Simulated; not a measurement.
# Ni2C, PBE: a self-consistent calculation at fixed positions

Program: an electronic-structure code (development build), plane waves with its own PAW datasets. The cell is a known structure type with other elements put in, at an estimated volume. It was generated, and needn't be a real material.

## Input

Lengths are in Å, energies in eV and positions fractional. Keys for the starting density, mixing and convergence are left out.

```yaml
crystal:
  lattice:
    - [0.0, 2.30877504, 2.30877504]
    - [2.30877504, 0.0, 2.30877504]
    - [2.30877504, 2.30877504, 0.0]
  atoms:
    - { symbol: Ni, position: [0.25, 0.25, 0.25], spin: 2, spin_axis: [1.0, 0.0, 0.0] }
    - { symbol: Ni, position: [0.75, 0.75, 0.75], spin: 2, spin_axis: [1.0, 0.0, 0.0] }
    - { symbol: C, position: [0.0, 0.0, 0.0] }
kpoints:
  mp_grid: { grid: [7, 7, 7], shift: [0.0, 0.0, 0.0] }
magnetization:
  noncollinear: true
  spin_orbit: false
  spin_spiral: { q: [0.0, 0.0, 0.0] }
scf:
  occupations: { method: fermi_dirac }
hamiltonian:
  pseudopotentials: { kind: paw }
  xc: pbe
basis:
  ecutwfc: 420
```

## Result

- Free energy: -11929.0027 eV per cell, -3976.3342 eV per atom (its zero depends on the PAW datasets)
- Energy extrapolated to zero smearing: -11928.9749 eV per cell
- Valence electrons: 40
- k-points at the start of the run: 20
- Spin: spinor wavefunctions, with every site's spin moment under 0.01 μB

Electrons near each atom are the smooth valence density's integral over a sphere (radii in Å: Ni 1.38, C 1.06). The spheres may overlap, only waves up to 11 Å⁻¹ are summed, and the values aren't ionic charges.

| Atom | Electrons |
|---|---|
| Ni 1 | 18.78 |
| Ni 2 | 18.78 |
| C 3 | 4.01 |

Long-wave Fourier components of the smooth valence density, as its integral over the cell times exp(-iG·r), in electrons:

| h k l | d, Å | Re | Im |
|---|---|---|---|
| 0 0 1 | 2.666 | 2.00 | 0.00 |
| 0 1 0 | 2.666 | 2.00 | 0.00 |
| 1 0 0 | 2.666 | 2.00 | 0.00 |
| 1 1 1 | 2.666 | 2.00 | 0.00 |
| 0 1 1 | 2.309 | -21.8 | 0.00 |
| 1 0 1 | 2.309 | -21.8 | 0.00 |
| 1 1 0 | 2.309 | -21.8 | 0.00 |
| 0 1 -1 | 1.633 | 17.8 | 0.00 |
| 1 0 -1 | 1.633 | 17.8 | 0.00 |
| 1 1 2 | 1.633 | 17.8 | 0.00 |
| 1 -1 0 | 1.633 | 17.8 | 0.00 |
| 1 2 1 | 1.633 | 17.8 | 0.00 |
| 2 1 1 | 1.633 | 17.8 | 0.00 |
| 0 1 2 | 1.392 | 0.26 | 0.00 |

This state isn't known to be the ground state.
